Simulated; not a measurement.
# CdF2, PBE: a self-consistent calculation at fixed positions

Program: an electronic-structure code (development build), plane waves with its own PAW datasets. The cell is a known structure type with other elements put in, then strained and with its atoms displaced. It was generated, and needn't be a real material.

## Input

Lengths are in Å, energies in eV and positions fractional. Keys for the starting density, mixing and convergence are left out.

```yaml
crystal:
  lattice:
    - [0.010187, 2.762244, 2.748892]
    - [2.771071, -0.003884, 2.762963]
    - [2.769336, 2.77458, -0.002149]
  atoms:
    - { symbol: Cd, position: [0.987753, 0.016738, 0.990007] }
    - { symbol: F, position: [0.251861, 0.255408, 0.242196] }
    - { symbol: F, position: [0.749121, 0.752673, 0.762519] }
kpoints:
  mp_grid: { grid: [6, 6, 6], shift: [0.0, 0.5, 0.5] }
magnetization:
  spin_polarized: false
scf:
  occupations: { method: fermi_dirac }
  lower_state_search: "off"
hamiltonian:
  pseudopotentials: { kind: paw }
  xc: pbe
basis:
  ecutwfc: 420
```

## Result

- Free energy: -9872.1469 eV per cell, -3290.7156 eV per atom (its zero depends on the PAW datasets)
- Energy extrapolated to zero smearing: -9872.1469 eV per cell
- Valence electrons: 34
- k-points at the start of the run: 108
- Spin: not polarised

Electrons near each atom are the smooth valence density's integral over a sphere (radii in Å: Cd 1.40, F 0.96). The spheres may overlap, only waves up to 11 Å⁻¹ are summed, and the values aren't ionic charges.

| Atom | Electrons |
|---|---|
| Cd 1 | 18.44 |
| F 2 | 6.68 |
| F 3 | 6.68 |

Long-wave Fourier components of the smooth valence density, as its integral over the cell times exp(-iG·r), in electrons:

| h k l | d, Å | Re | Im |
|---|---|---|---|
| 0 1 0 | 3.199 | 13.8 | -1.46 |
| 0 0 1 | 3.197 | 14.7 | 0.86 |
| 1 1 1 | 3.193 | 13.4 | 0.50 |
| 1 0 0 | 3.178 | 13.8 | 1.07 |
| 1 0 1 | 2.770 | 2.11 | 1.97 |
| 0 1 1 | 2.765 | 2.22 | -0.12 |
| 1 1 0 | 2.757 | 2.20 | -0.06 |
| 1 1 2 | 1.960 | 16.8 | 0.44 |
| 0 1 -1 | 1.960 | 16.8 | -1.61 |
| 1 2 1 | 1.957 | 16.8 | -1.18 |
| 1 -1 0 | 1.954 | 16.7 | 1.82 |
| 2 1 1 | 1.948 | 16.7 | 0.65 |
| 1 0 -1 | 1.948 | 16.8 | 0.22 |
| 1 0 2 | 1.673 | 6.37 | 1.48 |

This state isn't known to be the ground state.
